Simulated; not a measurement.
# Si4Mo4Pr2C2, PBE +U: a self-consistent calculation at fixed positions

Program: an electronic-structure code (development build), plane waves with its own PAW datasets. The cell is strained, with displaced atoms. It was generated, and needn't be a real material.

## Input

Lengths are in Å, energies in eV and positions fractional. Keys for the starting density, mixing and convergence are left out.

```yaml
crystal:
  lattice:
    - [4.303062, 0.015342, -5.622169]
    - [-0.0248, 4.36418, -0.031271]
    - [4.34844, -0.064943, 5.657519]
  atoms:
    - { symbol: Si, position: [0.107523, 0.488611, 0.389645], spin: 0.0 }
    - { symbol: Si, position: [0.602058, 0.496425, 0.878662], spin: 0.0 }
    - { symbol: Si, position: [0.393328, 0.496717, 0.118964], spin: 0.0 }
    - { symbol: Si, position: [0.884377, 0.489915, 0.604107], spin: 0.0 }
    - { symbol: Mo, position: [0.003655, 0.51725, 0.994041], spin: 2.0 }
    - { symbol: Mo, position: [0.489696, 0.499996, 0.505089], spin: -2.0 }
    - { symbol: Mo, position: [0.251578, 0.980463, 0.255018], spin: 2.0 }
    - { symbol: Mo, position: [0.764091, 0.019171, 0.75031], spin: -2.0 }
    - { symbol: Pr, position: [0.251627, 0.999847, 0.742592], spin: 2.0 }
    - { symbol: Pr, position: [0.755633, 0.993228, 0.254373], spin: -2.0 }
    - { symbol: C, position: [0.999694, 0.007147, 0.999655], spin: 0.0 }
    - { symbol: C, position: [0.473698, 0.008067, 0.502455], spin: 0.0 }
kpoints:
  mp_grid: { grid: [3, 4, 3], shift: [0.0, 0.5, 0.0] }
magnetization:
  spin_polarized: true
scf:
  occupations: { method: fermi_dirac }
hamiltonian:
  pseudopotentials: { kind: paw }
  xc: pbe
  hubbard:
    projectors: all-electron-ortho-atomic
    sites: [{ species: Pr, l: f, u_eff: 2.63 }]
basis:
  ecutwfc: 420
```

## Result

- Free energy: -36741.8765 eV per cell, -3061.8230 eV per atom (its zero depends on the PAW datasets)
- Energy extrapolated to zero smearing: -36741.7542 eV per cell
- Valence electrons: 106
- k-points at the start of the run: 18
- Spin: collinear
- Total spin moment of the cell: about 0.0 μB

Electrons near each atom are the smooth valence density's integral over a sphere (radii in Å: Si 1.40, Mo 1.40, Pr 1.40, C 1.06). The spheres may overlap, only waves up to 11 Å⁻¹ are summed, and the values aren't ionic charges. The spin moments are the program's own, from other spheres that don't overlap.

| Atom | Electrons | Spin moment, μB |
|---|---|---|
| Si 1 | 3.45 | 0.00 |
| Si 2 | 3.39 | 0.00 |
| Si 3 | 3.40 | 0.00 |
| Si 4 | 3.45 | 0.00 |
| Mo 5 | 12.70 | 0.00 |
| Mo 6 | 12.76 | 0.00 |
| Mo 7 | 12.81 | 0.01 |
| Mo 8 | 12.70 | 0.00 |
| Pr 9 | 10.37 | 1.96 |
| Pr 10 | 10.34 | -2.01 |
| C 11 | 3.82 | 0.00 |
| C 12 | 3.83 | 0.00 |

Long-wave Fourier components of the smooth valence density, as its integral over the cell times exp(-iG·r), in electrons:

| h k l | d, Å | Re | Im |
|---|---|---|---|
| 0 0 1 | 6.891 | -1.52 | 0.88 |
| 1 0 0 | 6.838 | 1.13 | -1.68 |
| 1 0 -1 | 5.639 | 31.5 | 0.93 |
| 0 1 0 | 4.364 | 14.0 | 0.82 |
| 1 0 1 | 4.325 | 14.1 | 1.83 |
| 0 1 -1 | 3.716 | -3.13 | 1.69 |
| 1 -1 0 | 3.679 | -0.88 | -0.52 |
| 1 1 0 | 3.678 | 3.08 | 1.09 |
| 0 1 1 | 3.658 | 1.97 | 0.56 |
| 1 1 -1 | 3.475 | -7.14 | 0.52 |
| 1 0 -2 | 3.458 | 0.02 | -2.52 |
| 0 0 2 | 3.445 | -7.19 | 0.40 |
| 2 0 -1 | 3.438 | 2.08 | -3.19 |
| 1 -1 -1 | 3.428 | -6.97 | -0.46 |

This state isn't known to be the ground state. An open f shell has many self-consistent states, and a run often ends in a higher one.
